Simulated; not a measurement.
# SrBi2O6, PBE: a self-consistent calculation at fixed positions

Program: an electronic-structure code (development build), plane waves with its own PAW datasets. The cell is disordered. It was generated, and needn't be a real material.

## Input

Lengths are in Å, energies in eV and positions fractional. Keys for the starting density, mixing and convergence are left out.

```yaml
crystal:
  lattice:
    - [4.537494, -0.618864, -0.554041]
    - [-0.579977, 5.350921, 0.572401]
    - [-0.00957, 0.823295, 6.271325]
  atoms:
    - { symbol: Sr, position: [0.590243, 0.332993, 0.719179] }
    - { symbol: Bi, position: [0.376312, 0.620264, 0.078286] }
    - { symbol: Bi, position: [0.05573, 0.042536, 0.11016] }
    - { symbol: O, position: [0.795649, 0.849537, 0.479555] }
    - { symbol: O, position: [0.858778, 0.592108, 0.3261] }
    - { symbol: O, position: [0.242539, 0.710909, 0.663056] }
    - { symbol: O, position: [0.593441, 0.076799, 0.255007] }
    - { symbol: O, position: [0.715282, 0.844662, 0.776691] }
    - { symbol: O, position: [0.088086, 0.322068, 0.387337] }
kpoints:
  mp_grid: { grid: [4, 4, 3], shift: [0.0, 0.0, 0.5] }
magnetization:
  spin_polarized: false
scf:
  occupations: { method: fermi_dirac }
  lower_state_search: "off"
hamiltonian:
  pseudopotentials: { kind: paw }
  xc: pbe
basis:
  ecutwfc: 420
```

## Result

- Free energy: -31727.1305 eV per cell, -3525.2367 eV per atom (its zero depends on the PAW datasets)
- Energy extrapolated to zero smearing: -31727.0270 eV per cell
- Valence electrons: 76
- k-points at the start of the run: 26
- Spin: not polarised

Electrons near each atom are the smooth valence density's integral over a sphere (radii in Å: Sr 1.40, Bi 1.40, O 0.95). The spheres may overlap, only waves up to 11 Å⁻¹ are summed, and the values aren't ionic charges.

| Atom | Electrons |
|---|---|
| Sr 1 | 7.94 |
| Bi 2 | 12.64 |
| Bi 3 | 12.65 |
| O 4 | 5.23 |
| O 5 | 5.34 |
| O 6 | 5.30 |
| O 7 | 5.37 |
| O 8 | 5.37 |
| O 9 | 5.37 |

Long-wave Fourier components of the smooth valence density, as its integral over the cell times exp(-iG·r), in electrons:

| h k l | d, Å | Re | Im |
|---|---|---|---|
| 0 0 1 | 6.128 | 4.31 | -10.7 |
| 0 1 0 | 5.125 | 1.92 | 8.42 |
| 1 0 0 | 4.450 | 0.83 | 1.25 |
| 0 1 1 | 4.408 | -0.53 | -2.26 |
| 1 -1 0 | 3.816 | 7.90 | 9.88 |
| 1 0 -1 | 3.754 | -0.53 | -0.43 |
| 1 -1 -1 | 3.630 | 1.50 | 8.40 |
| 0 1 -1 | 3.583 | 7.41 | 4.43 |
| 1 0 1 | 3.464 | -7.66 | -18.5 |
| 0 0 2 | 3.064 | -6.72 | -9.48 |
| 1 1 0 | 3.036 | 6.09 | 4.33 |
| 1 -1 1 | 2.953 | 8.38 | 2.52 |
| 0 1 2 | 2.909 | 3.55 | 0.17 |
| 1 1 1 | 2.794 | 8.76 | -0.51 |

This state isn't known to be the ground state.
